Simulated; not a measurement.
# La2F2O2, PBE: a self-consistent calculation at fixed positions

Program: an electronic-structure code (development build), plane waves with its own PAW datasets. The cell matches entry 7037054 of the Crystallography Open Database, at 1.017 times its volume per atom.

## Input

Lengths are in Å, energies in eV and positions fractional. Keys for the starting density, mixing and convergence are left out.

```yaml
crystal:
  lattice:
    - [2.037901, 3.529746, 0.0]
    - [-2.037901, 3.529746, 0.0]
    - [0.0, -2.353164, 6.777918]
  atoms:
    - { symbol: La, position: [0.24216, 0.24216, 0.72648] }
    - { symbol: La, position: [0.75784, 0.75784, 0.27352] }
    - { symbol: F, position: [0.36998, 0.36998, 0.10994] }
    - { symbol: F, position: [0.63002, 0.63002, 0.89006] }
    - { symbol: O, position: [0.12227, 0.12227, 0.36681] }
    - { symbol: O, position: [0.87773, 0.87773, 0.63319] }
kpoints:
  mp_grid: { grid: [5, 5, 3], shift: [0.5, 0.5, 0.5] }
magnetization:
  spin_polarized: false
scf:
  occupations: { method: gaussian, width: 0.0959 }
  lower_state_search: "off"
hamiltonian:
  pseudopotentials: { kind: paw }
  xc: pbe
basis:
  ecutwfc: 420
```

## Result

- Free energy: -15264.3592 eV per cell, -2544.0599 eV per atom (its zero depends on the PAW datasets)
- Energy extrapolated to zero smearing: -15264.3592 eV per cell
- Valence electrons: 48
- k-points at the start of the run: 24
- Spin: not polarised

Electrons near each atom are the smooth valence density's integral over a sphere (radii in Å: La 1.40, F 0.96, O 0.95). The spheres may overlap, only waves up to 11 Å⁻¹ are summed, and the values aren't ionic charges.

| Atom | Electrons |
|---|---|
| La 1 | 8.20 |
| La 2 | 8.20 |
| F 3 | 6.72 |
| F 4 | 6.72 |
| O 5 | 5.68 |
| O 6 | 5.68 |

Long-wave Fourier components of the smooth valence density, as its integral over the cell times exp(-iG·r), in electrons:

| h k l | d, Å | Re | Im |
|---|---|---|---|
| 0 0 1 | 6.778 | 0.02 | 0.00 |
| 0 1 0 | 3.478 | -0.36 | 0.00 |
| 1 0 0 | 3.478 | -0.36 | 0.00 |
| 1 1 -1 | 3.478 | -0.36 | 0.00 |
| 0 0 2 | 3.389 | -8.20 | 0.00 |
| 0 1 -1 | 3.334 | -9.95 | 0.00 |
| 1 1 0 | 3.334 | -9.95 | 0.00 |
| 1 0 -1 | 3.334 | -9.95 | 0.00 |
| 0 1 1 | 2.899 | -12.2 | 0.00 |
| 1 0 1 | 2.899 | -12.2 | 0.00 |
| 1 1 -2 | 2.899 | -12.2 | 0.00 |
| 0 1 -2 | 2.666 | 1.22 | 0.00 |
| 1 0 -2 | 2.666 | 1.22 | 0.00 |
| 1 1 1 | 2.666 | 1.22 | 0.00 |

This state isn't known to be the ground state.
